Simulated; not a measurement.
# Cr2F6, PBE +U: a self-consistent calculation at fixed positions

Program: an electronic-structure code (development build), plane waves with its own PAW datasets. The cell matches entry 2102657 of the Crystallography Open Database, at 0.983 times its volume per atom.

## Input

Lengths are in Å, energies in eV and positions fractional. Keys for the starting density, mixing and convergence are left out.

```yaml
crystal:
  lattice:
    - [2.3187535, 1.33873101, 4.37244552]
    - [-2.3187535, 1.33873101, 4.37244552]
    - [0.0, -2.67746202, 4.37244552]
  atoms:
    - { symbol: Cr, position: [0.0, 0.0, 0.0] }
    - { symbol: Cr, position: [0.5, 0.5, 0.5] }
    - { symbol: F, position: [0.908, 0.592, 0.25] }
    - { symbol: F, position: [0.25, 0.908, 0.592] }
    - { symbol: F, position: [0.592, 0.25, 0.908] }
    - { symbol: F, position: [0.092, 0.408, 0.75] }
    - { symbol: F, position: [0.75, 0.092, 0.408] }
    - { symbol: F, position: [0.408, 0.75, 0.092] }
kpoints:
  mp_grid: { grid: [5, 5, 5], shift: [0.5, 0.5, 0.5] }
magnetization:
  spin_polarized: true
scf:
  occupations: { method: gaussian, width: 0.2659 }
hamiltonian:
  pseudopotentials: { kind: paw }
  xc: pbe
  hubbard:
    projectors: all-electron-ortho-atomic
    sites: [{ species: Cr, l: d, u_eff: 5.07 }]
basis:
  ecutwfc: 420
```

## Result

- Free energy: -11604.4602 eV per cell, -1450.5575 eV per atom (its zero depends on the PAW datasets)
- Energy extrapolated to zero smearing: -11604.4602 eV per cell
- Valence electrons: 70
- k-points at the start of the run: 63 (the crystal's symmetry wasn't imposed)
- Spin: collinear
- Total spin moment of the cell: about -6.0 μB

Electrons near each atom are the smooth valence density's integral over a sphere (radii in Å: Cr 1.40, F 0.96). The spheres may overlap, only waves up to 11 Å⁻¹ are summed, and the values aren't ionic charges. The spin moments are the program's own, from other spheres that don't overlap.

| Atom | Electrons | Spin moment, μB |
|---|---|---|
| Cr 1 | 14.57 | -2.39 |
| Cr 2 | 14.57 | -2.39 |
| F 3 | 6.81 | -0.01 |
| F 4 | 6.81 | -0.01 |
| F 5 | 6.81 | -0.01 |
| F 6 | 6.81 | -0.01 |
| F 7 | 6.81 | -0.01 |
| F 8 | 6.81 | -0.01 |

Long-wave Fourier components of the smooth valence density, as its integral over the cell times exp(-iG·r), in electrons:

| h k l | d, Å | Re | Im |
|---|---|---|---|
| 0 1 1 | 3.425 | 20.8 | 0.00 |
| 1 0 1 | 3.425 | 20.8 | 0.00 |
| 1 1 0 | 3.425 | 20.8 | 0.00 |
| 1 2 1 | 2.540 | 15.4 | 0.00 |
| 2 1 1 | 2.540 | 15.4 | 0.00 |
| 1 1 2 | 2.540 | 15.4 | 0.00 |
| 1 -1 0 | 2.319 | 1.48 | 0.00 |
| 0 1 -1 | 2.319 | 1.48 | 0.00 |
| 1 0 -1 | 2.319 | 1.48 | 0.00 |
| 2 2 2 | 2.186 | -11.8 | 0.00 |
| 0 2 1 | 2.049 | -21.3 | 0.00 |
| 2 0 1 | 2.049 | 21.3 | 0.00 |
| 0 1 2 | 2.049 | 21.3 | 0.00 |
| 1 0 2 | 2.049 | -21.3 | 0.00 |

This state isn't known to be the ground state.
